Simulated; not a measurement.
# Cs2Cl6Re, r2SCAN: a self-consistent calculation at fixed positions

Program: an electronic-structure code (development build), plane waves with its own PAW datasets. The cell matches entry 1539495 of the Crystallography Open Database, at 1.017 times its volume per atom.

## Input

Lengths are in Å, energies in eV and positions fractional. Keys for the starting density, mixing and convergence are left out.

```yaml
crystal:
  lattice:
    - [0.0, 5.15680884, 5.15680884]
    - [5.15680884, 0.0, 5.15680884]
    - [5.15680884, 5.15680884, 0.0]
  atoms:
    - { symbol: Cs, position: [0.25, 0.25, 0.25] }
    - { symbol: Cs, position: [0.75, 0.75, 0.75] }
    - { symbol: Cl, position: [0.7698, 0.2302, 0.2302] }
    - { symbol: Cl, position: [0.2302, 0.7698, 0.2302] }
    - { symbol: Cl, position: [0.2302, 0.7698, 0.7698] }
    - { symbol: Cl, position: [0.7698, 0.2302, 0.7698] }
    - { symbol: Cl, position: [0.2302, 0.2302, 0.7698] }
    - { symbol: Cl, position: [0.7698, 0.7698, 0.2302] }
    - { symbol: Re, position: [0.0, 0.0, 0.0] }
kpoints:
  mp_grid: { grid: [3, 3, 3], shift: [0.0, 0.0, 0.0] }
magnetization:
  spin_polarized: false
scf:
  occupations: { method: fermi_dirac }
  lower_state_search: "off"
hamiltonian:
  pseudopotentials: { kind: paw }
  xc: r2scan
basis:
  ecutwfc: 500
```

## Result

- Free energy: -28767.3878 eV per cell, -3196.3764 eV per atom (its zero depends on the PAW datasets)
- Energy extrapolated to zero smearing: -28767.2058 eV per cell
- Valence electrons: 75
- k-points at the start of the run: 4
- Spin: not polarised

Electrons near each atom are the smooth valence density's integral over a sphere (radii in Å: Cs 1.40, Cl 1.28, Re 1.40). The spheres may overlap, only waves up to 11 Å⁻¹ are summed, and the values aren't ionic charges.

| Atom | Electrons |
|---|---|
| Cs 1 | 6.68 |
| Cs 2 | 6.68 |
| Cl 3 | 6.26 |
| Cl 4 | 6.26 |
| Cl 5 | 6.26 |
| Cl 6 | 6.26 |
| Cl 7 | 6.26 |
| Cl 8 | 6.26 |
| Re 9 | 13.55 |

Long-wave Fourier components of the smooth valence density, as its integral over the cell times exp(-iG·r), in electrons:

| h k l | d, Å | Re | Im |
|---|---|---|---|
| 0 0 1 | 5.955 | 16.9 | 0.00 |
| 0 1 0 | 5.955 | 16.9 | 0.00 |
| 1 0 0 | 5.955 | 16.9 | 0.00 |
| 1 1 1 | 5.955 | 16.9 | 0.00 |
| 0 1 1 | 5.157 | 11.5 | 0.00 |
| 1 0 1 | 5.157 | 11.5 | 0.00 |
| 1 1 0 | 5.157 | 11.5 | 0.00 |
| 0 1 -1 | 3.646 | 9.58 | 0.00 |
| 1 0 -1 | 3.646 | 9.58 | 0.00 |
| 1 1 2 | 3.646 | 9.58 | 0.00 |
| 1 2 1 | 3.646 | 9.58 | 0.00 |
| 1 -1 0 | 3.646 | 9.58 | 0.00 |
| 2 1 1 | 3.646 | 9.58 | 0.00 |
| 0 1 2 | 3.110 | 7.52 | 0.00 |

This state isn't known to be the ground state.
